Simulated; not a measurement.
# Nb8Cr2C6, a composed functional: a self-consistent calculation at fixed positions

Program: an electronic-structure code (development build), plane waves with its own PAW datasets. The cell is a known structure type with other elements put in, at an estimated volume. It was generated, and needn't be a real material.

## Input

Lengths are in Å, energies in eV and positions fractional. Keys for the starting density, mixing and convergence are left out.

```yaml
crystal:
  lattice:
    - [1.539036, 2.665688, 0.0]
    - [-1.539036, 2.665688, 0.0]
    - [0.0, 0.0, 23.845834]
  atoms:
    - { symbol: Nb, position: [0.3333, 0.3334, 0.0548] }
    - { symbol: Nb, position: [0.6666, 0.6667, 0.5548] }
    - { symbol: Nb, position: [0.3333, 0.3334, 0.4452] }
    - { symbol: Nb, position: [0.6667, 0.6667, 0.9452] }
    - { symbol: Nb, position: [0.0, 0.0, 0.15801] }
    - { symbol: Nb, position: [0.0, 0.0, 0.65801] }
    - { symbol: Nb, position: [0.0, 0.0, 0.34199] }
    - { symbol: Nb, position: [0.0, 0.0, 0.84199] }
    - { symbol: Cr, position: [0.3333, 0.3334, 0.25] }
    - { symbol: Cr, position: [0.6666, 0.6667, 0.75] }
    - { symbol: C, position: [0.6667, 0.6666, 0.1079] }
    - { symbol: C, position: [0.3334, 0.3333, 0.6079] }
    - { symbol: C, position: [0.6667, 0.6666, 0.3921] }
    - { symbol: C, position: [0.3333, 0.3333, 0.8921] }
    - { symbol: C, position: [0.0, 0.0, 0.0] }
    - { symbol: C, position: [0.0, 0.0, 0.5] }
kpoints:
  mp_grid: { grid: [7, 7, 1], shift: [0.0, 0.0, 0.5] }
magnetization:
  spin_polarized: false
scf:
  occupations: { method: fermi_dirac, width: 0.0865 }
  lower_state_search: "off"
hamiltonian:
  pseudopotentials: { kind: paw }
  xc: { exchange: { rpw86: 0.45, slater: 0.55 }, correlation: vwn5 }
basis:
  ecutwfc: 420
```

## Result

- Free energy: -44492.2355 eV per cell, -2780.7647 eV per atom (its zero depends on the PAW datasets)
- Energy extrapolated to zero smearing: -44492.0763 eV per cell
- Valence electrons: 156
- k-points at the start of the run: 25
- Spin: not polarised

Electrons near each atom are the smooth valence density's integral over a sphere (radii in Å: Nb 1.40, Cr 1.40, C 1.06). The spheres may overlap, only waves up to 11 Å⁻¹ are summed, and the values aren't ionic charges.

| Atom | Electrons |
|---|---|
| Nb 1 | 11.93 |
| Nb 2 | 11.93 |
| Nb 3 | 11.93 |
| Nb 4 | 11.93 |
| Nb 5 | 11.73 |
| Nb 6 | 11.73 |
| Nb 7 | 11.73 |
| Nb 8 | 11.73 |
| Cr 9 | 13.27 |
| Cr 10 | 13.27 |
| C 11 | 4.21 |
| C 12 | 4.21 |
| C 13 | 4.21 |
| C 14 | 4.21 |
| C 15 | 4.12 |
| C 16 | 4.12 |

Long-wave Fourier components of the smooth valence density, as its integral over the cell times exp(-iG·r), in electrons:

| h k l | d, Å | Re | Im |
|---|---|---|---|
| 0 0 2 | 11.923 | 2.09 | 0.00 |
| 0 0 4 | 5.962 | -1.62 | 0.00 |
| 0 0 6 | 3.974 | -6.58 | 0.00 |
| 0 0 8 | 2.981 | 2.52 | 0.00 |
| 0 1 0 | 2.666 | 3.16 | 0.01 |
| 1 0 0 | 2.666 | 3.17 | 0.00 |
| 1 1 0 | 2.666 | 3.17 | 0.00 |
| 0 1 1 | 2.649 | -17.1 | 0.01 |
| 0 1 -1 | 2.649 | 17.1 | -0.01 |
| 1 0 1 | 2.649 | -17.1 | -0.01 |
| 1 0 -1 | 2.649 | 17.1 | 0.01 |
| 1 1 1 | 2.649 | 17.1 | 0.00 |
| 1 1 -1 | 2.649 | -17.1 | 0.00 |
| 0 1 2 | 2.602 | -6.28 | 0.00 |

This state isn't known to be the ground state.
